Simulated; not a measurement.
# Ge2Cu2Ca, PBE with spin-orbit coupling: a self-consistent calculation at fixed positions

Program: an electronic-structure code (development build), plane waves with its own PAW datasets. The cell is a crystal's, with a point defect. It was generated, and needn't be a real material.

## Input

Lengths are in Å, energies in eV and positions fractional. Keys for the starting density, mixing and convergence are left out.

```yaml
crystal:
  lattice:
    - [-0.073727, 3.963884, -0.033188]
    - [4.186203, -0.073727, 0.05141]
    - [1.992611, 1.986153, -5.1736]
  atoms:
    - { symbol: Ge, position: [0.38462, 0.385178, 0.247948] }
    - { symbol: Ge, position: [0.583809, 0.588606, 0.778061] }
    - { symbol: Cu, position: [0.005316, 0.97442, 0.995914] }
    - { symbol: Ca, position: [0.761814, 0.255824, 0.488857] }
    - { symbol: Cu, position: [0.224227, 0.732019, 0.506413] }
kpoints:
  mp_grid: { grid: [5, 5, 4], shift: [0.0, 0.0, 0.5] }
magnetization:
  noncollinear: true
  spin_orbit: true
scf:
  occupations: { method: gaussian, width: 0.031 }
hamiltonian:
  pseudopotentials: { kind: paw_fr }
  xc: pbe
basis:
  ecutwfc: 420
```

## Result

- Free energy: -23654.4849 eV per cell, -4730.8970 eV per atom (its zero depends on the PAW datasets)
- Energy extrapolated to zero smearing: -23654.4843 eV per cell
- Valence electrons: 76
- k-points at the start of the run: 50
- Spin: spinor wavefunctions, with every site's spin moment under 0.01 μB

Electrons near each atom are the smooth valence density's integral over a sphere (radii in Å: Ge 1.40, Cu 1.40, Ca 1.40). The spheres may overlap, only waves up to 11 Å⁻¹ are summed, and the values aren't ionic charges.

| Atom | Electrons |
|---|---|
| Ge 1 | 13.28 |
| Ge 2 | 13.11 |
| Cu 3 | 18.09 |
| Ca 4 | 9.14 |
| Cu 5 | 18.77 |

Long-wave Fourier components of the smooth valence density, as its integral over the cell times exp(-iG·r), in electrons:

| h k l | d, Å | Re | Im |
|---|---|---|---|
| 0 0 1 | 5.181 | -5.67 | 0.39 |
| 0 1 0 | 3.912 | -3.85 | 10.2 |
| 0 1 1 | 3.847 | 2.02 | -6.17 |
| 1 0 1 | 3.720 | -0.36 | 8.70 |
| 1 0 0 | 3.681 | 1.48 | -11.3 |
| 1 -1 0 | 2.929 | 13.3 | -2.99 |
| 1 1 1 | 2.826 | 13.0 | 0.90 |
| 0 1 -1 | 2.696 | 25.6 | -5.10 |
| 0 1 2 | 2.632 | 25.5 | 10.5 |
| 1 0 2 | 2.624 | 26.6 | -9.09 |
| 0 0 2 | 2.591 | 14.8 | 3.12 |
| 1 0 -1 | 2.583 | 18.9 | 9.14 |
| 1 -1 1 | 2.582 | 33.0 | -2.11 |
| 1 -1 -1 | 2.519 | 32.7 | -2.06 |

This state isn't known to be the ground state.
